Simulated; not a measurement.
# O2MnLi, r2SCAN0: a self-consistent calculation at fixed positions

Program: an electronic-structure code (development build), plane waves with its own PAW datasets. The cell is a known structure type with other elements put in, at an estimated volume. It was generated, and needn't be a real material.

## Input

Lengths are in Å, energies in eV and positions fractional. Keys for the starting density, mixing and convergence are left out.

```yaml
crystal:
  lattice:
    - [1.458781, 2.526677, 0.0]
    - [-1.458781, 2.526677, 0.0]
    - [0.0, -1.684452, 4.855004]
  atoms:
    - { symbol: O, position: [0.2268, 0.2268, 0.6804] }
    - { symbol: O, position: [0.7732, 0.7732, 0.3196] }
    - { symbol: Mn, position: [0.0, 0.0, 0.0], spin: 4.5 }
    - { symbol: Li, position: [0.5, 0.5, 0.5] }
kpoints:
  mp_grid: { grid: [4, 4, 2], shift: [0, 0, 0] }
magnetization:
  spin_polarized: true
scf:
  occupations: { method: fermi_dirac, width: 0.0245 }
hamiltonian:
  pseudopotentials: { kind: paw }
  xc: r2scan0
basis:
  ecutwfc: 500
```

## Result

The hybrid ran on the mesh above. Its free energy and density were then corrected to a 7×7×4 mesh, by adding the change that an r2SCAN run showed between the two meshes.

- Free energy: -5244.0149 eV per cell, -1311.0037 eV per atom (its zero depends on the PAW datasets)
- Valence electrons: 30
- k-points at the start of the run: 14
- Spin: collinear
- Total spin moment of the cell: about 4.0 μB

Electrons near each atom are the smooth valence density's integral over a sphere (radii in Å: O 0.95, Mn 1.40, Li 1.40). The spheres may overlap, only waves up to 11 Å⁻¹ are summed, and the values aren't ionic charges. The spin moments are the program's own, from other spheres that don't overlap.

| Atom | Electrons | Spin moment, μB |
|---|---|---|
| O 1 | 5.61 | -0.28 |
| O 2 | 5.61 | -0.28 |
| Mn 3 | 13.98 | 4.20 |
| Li 4 | 4.95 | 0.00 |

Long-wave Fourier components of the smooth valence density, as the integral over the cell of the density times exp(-iG·r), in electrons:

| h k l | d, Å | Re | Im |
|---|---|---|---|
| 0 0 1 | 4.855 | 5.52 | 0.00 |
| 0 1 0 | 2.490 | 8.49 | 0.00 |
| 1 0 0 | 2.490 | 8.49 | 0.00 |
| 1 1 -1 | 2.490 | 8.48 | 0.00 |
| 0 0 2 | 2.428 | 5.60 | 0.00 |
| 0 1 -1 | 2.387 | 3.43 | 0.00 |
| 1 0 -1 | 2.387 | 3.43 | 0.00 |
| 1 1 0 | 2.387 | 3.44 | 0.00 |
| 1 1 -2 | 2.076 | 14.7 | 0.00 |
| 0 1 1 | 2.076 | 14.7 | 0.00 |
| 1 0 1 | 2.076 | 14.7 | 0.00 |
| 0 1 -2 | 1.909 | 9.47 | 0.00 |
| 1 0 -2 | 1.909 | 9.47 | 0.00 |
| 1 1 1 | 1.909 | 9.48 | 0.00 |

This state isn't known to be the ground state. The atoms' spin moments are those before the correction to the finer mesh.
